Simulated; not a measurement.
# Cu2Rh4S8, PBE: a self-consistent calculation at fixed positions

Program: an electronic-structure code (development build), plane waves with its own PAW datasets. The cell matches entry 9012150 of the Crystallography Open Database, at 1.019 times its volume per atom.

## Input

Lengths are in Å, energies in eV and positions fractional. Keys for the starting density, mixing and convergence are left out.

```yaml
crystal:
  lattice:
    - [0.0, 4.926912, 4.926912]
    - [4.926912, 0.0, 4.926912]
    - [4.926912, 4.926912, 0.0]
  atoms:
    - { symbol: Cu, position: [0.0, 0.0, 0.0] }
    - { symbol: Cu, position: [0.25, 0.25, 0.25] }
    - { symbol: Rh, position: [0.625, 0.625, 0.625] }
    - { symbol: Rh, position: [0.125, 0.625, 0.625] }
    - { symbol: Rh, position: [0.625, 0.625, 0.125] }
    - { symbol: Rh, position: [0.625, 0.125, 0.625] }
    - { symbol: S, position: [0.384, 0.384, 0.384] }
    - { symbol: S, position: [0.402, 0.866, 0.866] }
    - { symbol: S, position: [0.384, 0.384, 0.848] }
    - { symbol: S, position: [0.866, 0.402, 0.866] }
    - { symbol: S, position: [0.848, 0.384, 0.384] }
    - { symbol: S, position: [0.866, 0.866, 0.866] }
    - { symbol: S, position: [0.384, 0.848, 0.384] }
    - { symbol: S, position: [0.866, 0.866, 0.402] }
kpoints:
  mp_grid: { grid: [3, 3, 3], shift: [0.0, 0.0, 0.0] }
magnetization:
  spin_polarized: false
scf:
  occupations: { method: fermi_dirac, width: 0.1055 }
  lower_state_search: "off"
hamiltonian:
  pseudopotentials: { kind: paw }
  xc: pbe
basis:
  ecutwfc: 420
```

## Result

- Free energy: -46084.9364 eV per cell, -3291.7812 eV per atom (its zero depends on the PAW datasets)
- Energy extrapolated to zero smearing: -46084.8012 eV per cell
- Valence electrons: 154
- k-points at the start of the run: 4
- Spin: not polarised

Electrons near each atom are the smooth valence density's integral over a sphere (radii in Å: Cu 1.40, Rh 1.40, S 1.32). The spheres may overlap, only waves up to 11 Å⁻¹ are summed, and the values aren't ionic charges.

| Atom | Electrons |
|---|---|
| Cu 1 | 18.77 |
| Cu 2 | 18.77 |
| Rh 3 | 16.50 |
| Rh 4 | 16.50 |
| Rh 5 | 16.50 |
| Rh 6 | 16.50 |
| S 7 | 5.47 |
| S 8 | 5.47 |
| S 9 | 5.47 |
| S 10 | 5.47 |
| S 11 | 5.47 |
| S 12 | 5.47 |
| S 13 | 5.47 |
| S 14 | 5.47 |

Long-wave Fourier components of the smooth valence density, as its integral over the cell times exp(-iG·r), in electrons:

| h k l | d, Å | Re | Im |
|---|---|---|---|
| 1 1 1 | 5.689 | -5.67 | -5.67 |
| 0 0 1 | 5.689 | -5.67 | 5.67 |
| 0 1 0 | 5.689 | -5.67 | 5.67 |
| 1 0 0 | 5.689 | -5.67 | 5.67 |
| 1 2 1 | 3.484 | 31.2 | 0.00 |
| 2 1 1 | 3.484 | 31.2 | 0.00 |
| 0 1 -1 | 3.484 | 31.2 | 0.00 |
| 1 0 -1 | 3.484 | 31.2 | 0.00 |
| 1 1 2 | 3.484 | 31.2 | 0.00 |
| 1 -1 0 | 3.484 | 31.2 | 0.00 |
| 0 1 2 | 2.971 | 29.0 | 29.0 |
| 0 2 1 | 2.971 | 29.0 | 29.0 |
| 1 0 2 | 2.971 | 29.0 | 29.0 |
| 1 1 -1 | 2.971 | 29.0 | -29.0 |

This state isn't known to be the ground state.
